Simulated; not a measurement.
# Fe2C2O6, r2SCAN: a self-consistent calculation at fixed positions

Program: an electronic-structure code (development build), plane waves with its own PAW datasets. The cell is strained, with displaced atoms. It was generated, and needn't be a real material.

## Input

Lengths are in Å, energies in eV and positions fractional. Keys for the starting density, mixing and convergence are left out.

```yaml
crystal:
  lattice:
    - [4.625427, -0.002667, 0.065596]
    - [-2.315023, 3.99911, -0.080275]
    - [0.069955, -2.722358, 4.897798]
  atoms:
    - { symbol: Fe, position: [0.979314, 0.99487, 0.98707] }
    - { symbol: Fe, position: [0.508537, 0.9869, 0.483473] }
    - { symbol: C, position: [0.265582, 0.508619, 0.740225] }
    - { symbol: C, position: [0.762143, 0.508153, 0.254538] }
    - { symbol: O, position: [0.531061, 0.501474, 0.750462] }
    - { symbol: O, position: [0.24472, 0.742694, 0.737158] }
    - { symbol: O, position: [0.980891, 0.236208, 0.750133] }
    - { symbol: O, position: [0.457187, 0.484769, 0.230993] }
    - { symbol: O, position: [0.76458, 0.232674, 0.247553] }
    - { symbol: O, position: [0.022591, 0.763137, 0.254285] }
kpoints:
  mp_grid: { grid: [5, 5, 4], shift: [0.5, 0.5, 0.0] }
magnetization:
  spin_polarized: false
scf:
  occupations: { method: fermi_dirac }
  lower_state_search: "off"
hamiltonian:
  pseudopotentials: { kind: paw }
  xc: r2scan
basis:
  ecutwfc: 500
```

## Result

- Free energy: -12881.3174 eV per cell, -1288.1317 eV per atom (its zero depends on the PAW datasets)
- Energy extrapolated to zero smearing: -12881.3170 eV per cell
- Valence electrons: 76
- k-points at the start of the run: 51
- Spin: not polarised

Electrons near each atom are the smooth valence density's integral over a sphere (radii in Å: Fe 1.40, C 1.06, O 0.95). The spheres may overlap, only waves up to 11 Å⁻¹ are summed, and the values aren't ionic charges.

| Atom | Electrons |
|---|---|
| Fe 1 | 15.71 |
| Fe 2 | 15.63 |
| C 3 | 6.71 |
| C 4 | 6.19 |
| O 5 | 6.08 |
| O 6 | 6.24 |
| O 7 | 5.98 |
| O 8 | 5.91 |
| O 9 | 6.06 |
| O 10 | 6.13 |

Long-wave Fourier components of the smooth valence density, as its integral over the cell times exp(-iG·r), in electrons:

| h k l | d, Å | Re | Im |
|---|---|---|---|
| 0 0 1 | 4.864 | -0.07 | -0.26 |
| 0 1 -1 | 3.878 | 0.10 | -0.24 |
| 1 0 0 | 3.872 | 0.66 | 1.87 |
| 1 -1 0 | 3.826 | -0.40 | 4.03 |
| 1 -1 1 | 3.565 | 13.6 | 2.20 |
| 1 0 -1 | 3.490 | 12.9 | -0.16 |
| 0 1 0 | 3.471 | 11.3 | 1.21 |
| 0 1 -2 | 2.727 | 31.8 | -3.68 |
| 1 0 1 | 2.713 | 29.4 | 2.51 |
| 1 -1 -1 | 2.649 | 30.9 | -2.37 |
| 0 0 2 | 2.432 | -6.12 | 2.22 |
| 1 -1 2 | 2.400 | 0.80 | 0.96 |
| 1 0 -2 | 2.344 | 0.58 | 1.50 |
| 0 1 1 | 2.331 | -0.60 | -1.85 |

This state isn't known to be the ground state.
